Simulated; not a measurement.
# Ca2, a composed functional: a self-consistent calculation at fixed positions

Program: an electronic-structure code (development build), plane waves with its own PAW datasets. The system is an isolated atom, molecule or cluster in a periodic box.

## Input

Lengths are in Å, energies in eV and positions fractional. Keys for the starting density, mixing and convergence are left out.

```yaml
crystal:
  lattice:
    - [13.499449, 0.0, 0.0]
    - [0.0, 13.499449, 0.0]
    - [0.0, 0.0, 13.499449]
  atoms:
    - { symbol: Ca, position: [0.5, 0.5, 0.365060035], spin: 1.0 }
    - { symbol: Ca, position: [0.5, 0.5, 0.634939965], spin: 1.0 }
kpoints:
  mp_grid: { grid: [1, 1, 1], shift: [0.0, 0.0, 0.0] }
magnetization:
  spin_polarized: true
scf:
  occupations: { method: fermi_dirac }
hamiltonian:
  pseudopotentials: { kind: paw }
  xc: { exchange: r2scan, correlation: pbesol }
basis:
  ecutwfc: 500
```

## Result

- Free energy: -3645.9166 eV per cell, -1822.9583 eV per atom (its zero depends on the PAW datasets)
- Energy extrapolated to zero smearing: -3645.9056 eV per cell
- Valence electrons: 20
- k-points at the start of the run: 1 (the crystal's symmetry wasn't imposed)
- Spin: collinear, with every site's spin moment under 0.01 μB

Electrons near each atom are the smooth valence density's integral over a sphere (radii in Å: Ca 1.40). The spheres may overlap, only waves up to 11 Å⁻¹ are summed, and the values aren't ionic charges.

| Atom | Electrons |
|---|---|
| Ca 1 | 8.20 |
| Ca 2 | 8.20 |

Long-wave Fourier components of the smooth valence density, as its integral over the cell times exp(-iG·r), in electrons:

| h k l | d, Å | Re | Im |
|---|---|---|---|
| 0 0 1 | 13.499 | -12.5 | 0.00 |
| 0 1 0 | 13.499 | -19.1 | 0.00 |
| 1 0 0 | 13.499 | -19.0 | 0.00 |
| 0 1 1 | 9.546 | 12.0 | 0.00 |
| 0 1 -1 | 9.546 | 12.0 | 0.00 |
| 1 0 1 | 9.546 | 12.0 | 0.00 |
| 1 0 -1 | 9.546 | 12.0 | 0.00 |
| 1 1 0 | 9.546 | 18.2 | 0.00 |
| 1 -1 0 | 9.546 | 18.2 | 0.00 |
| 1 1 1 | 7.794 | -11.6 | 0.00 |
| 1 1 -1 | 7.794 | -11.6 | 0.00 |
| 1 -1 1 | 7.794 | -11.5 | 0.00 |
| 1 -1 -1 | 7.794 | -11.5 | 0.00 |
| 0 0 2 | 6.750 | -2.04 | 0.00 |

This state isn't known to be the ground state.
